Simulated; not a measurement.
# Sn15Y8, r2SCAN: a self-consistent calculation at fixed positions

Program: an electronic-structure code (development build), plane waves with its own PAW datasets. The cell is a crystal's, with a point defect. It was generated, and needn't be a real material.

## Input

Lengths are in Å, energies in eV and positions fractional. Keys for the starting density, mixing and convergence are left out.

```yaml
crystal:
  lattice:
    - [8.448028, 0.038833, -0.1179]
    - [2.076887, -7.964239, 0.073401]
    - [0.115309, 0.111252, -8.287032]
  atoms:
    - { symbol: Sn, position: [0.207283, 0.142011, 0.357589] }
    - { symbol: Sn, position: [0.717288, 0.14765, 0.407456] }
    - { symbol: Sn, position: [0.706797, 0.165447, 0.857598] }
    - { symbol: Sn, position: [0.282761, 0.868175, 0.132441] }
    - { symbol: Sn, position: [0.276722, 0.846053, 0.632576] }
    - { symbol: Sn, position: [0.771107, 0.883913, 0.133264] }
    - { symbol: Sn, position: [0.803225, 0.841394, 0.626363] }
    - { symbol: "Y", position: [0.046275, 0.843674, 0.385851] }
    - { symbol: "Y", position: [0.047264, 0.805605, 0.872111] }
    - { symbol: "Y", position: [0.548127, 0.781756, 0.400103] }
    - { symbol: "Y", position: [0.529135, 0.814174, 0.852752] }
    - { symbol: "Y", position: [0.447769, 0.20615, 0.103874] }
    - { symbol: "Y", position: [0.468755, 0.186809, 0.635963] }
    - { symbol: "Y", position: [0.946592, 0.199216, 0.114772] }
    - { symbol: "Y", position: [0.961177, 0.21369, 0.618289] }
    - { symbol: Sn, position: [0.361576, 0.482693, 0.361445] }
    - { symbol: Sn, position: [0.392028, 0.510826, 0.894134] }
    - { symbol: Sn, position: [0.869551, 0.50126, 0.387329] }
    - { symbol: Sn, position: [0.88814, 0.480689, 0.867881] }
    - { symbol: Sn, position: [0.120677, 0.534562, 0.115303] }
    - { symbol: Sn, position: [0.127312, 0.498636, 0.616654] }
    - { symbol: Sn, position: [0.635536, 0.498994, 0.135692] }
    - { symbol: Sn, position: [0.61956, 0.499001, 0.63434] }
kpoints:
  mp_grid: { grid: [3, 3, 2], shift: [0.5, 0.0, 0.0] }
magnetization:
  spin_polarized: false
scf:
  occupations: { method: fermi_dirac }
  lower_state_search: "off"
hamiltonian:
  pseudopotentials: { kind: paw }
  xc: r2scan
basis:
  ecutwfc: 500
```

## Result

- Free energy: -121465.6025 eV per cell, -5281.1132 eV per atom (its zero depends on the PAW datasets)
- Energy extrapolated to zero smearing: -121465.4103 eV per cell
- Valence electrons: 298
- k-points at the start of the run: 10
- Spin: not polarised

Electrons near each atom are the smooth valence density's integral over a sphere (radii in Å: Sn 1.40, Y 1.40). The spheres may overlap, only waves up to 11 Å⁻¹ are summed, and the values aren't ionic charges.

| Atom | Electrons |
|---|---|
| Sn 1 | 12.46 |
| Sn 2 | 12.46 |
| Sn 3 | 12.49 |
| Sn 4 | 12.43 |
| Sn 5 | 12.53 |
| Sn 6 | 12.33 |
| Sn 7 | 12.47 |
| Y 8 | 9.06 |
| Y 9 | 9.03 |
| Y 10 | 9.01 |
| Y 11 | 9.01 |
| Y 12 | 8.95 |
| Y 13 | 9.02 |
| Y 14 | 8.93 |
| Y 15 | 9.07 |
| Sn 16 | 12.35 |
| Sn 17 | 12.43 |
| Sn 18 | 12.38 |
| Sn 19 | 12.40 |
| Sn 20 | 12.37 |
| Sn 21 | 12.39 |
| Sn 22 | 12.37 |
| Sn 23 | 12.44 |

Long-wave Fourier components of the smooth valence density, as its integral over the cell times exp(-iG·r), in electrons:

| h k l | d, Å | Re | Im |
|---|---|---|---|
| 0 0 1 | 8.283 | -11.6 | -3.92 |
| 1 0 0 | 8.181 | -1.17 | 12.0 |
| 0 1 0 | 7.972 | -21.1 | 7.29 |
| 1 1 0 | 6.585 | 15.4 | 7.28 |
| 1 0 1 | 5.920 | -16.9 | -1.06 |
| 0 1 -1 | 5.820 | 0.66 | 10.3 |
| 1 0 -1 | 5.725 | 6.25 | 5.85 |
| 0 1 1 | 5.670 | -12.0 | -1.95 |
| 1 1 1 | 5.168 | 0.84 | 11.5 |
| 1 1 -1 | 5.141 | 12.0 | 2.37 |
| 1 -1 0 | 5.110 | -13.4 | 1.68 |
| 1 -1 1 | 4.424 | -11.1 | -13.8 |
| 1 -1 -1 | 4.277 | -6.87 | 16.0 |
| 0 0 2 | 4.141 | 0.90 | -12.1 |

This state isn't known to be the ground state.
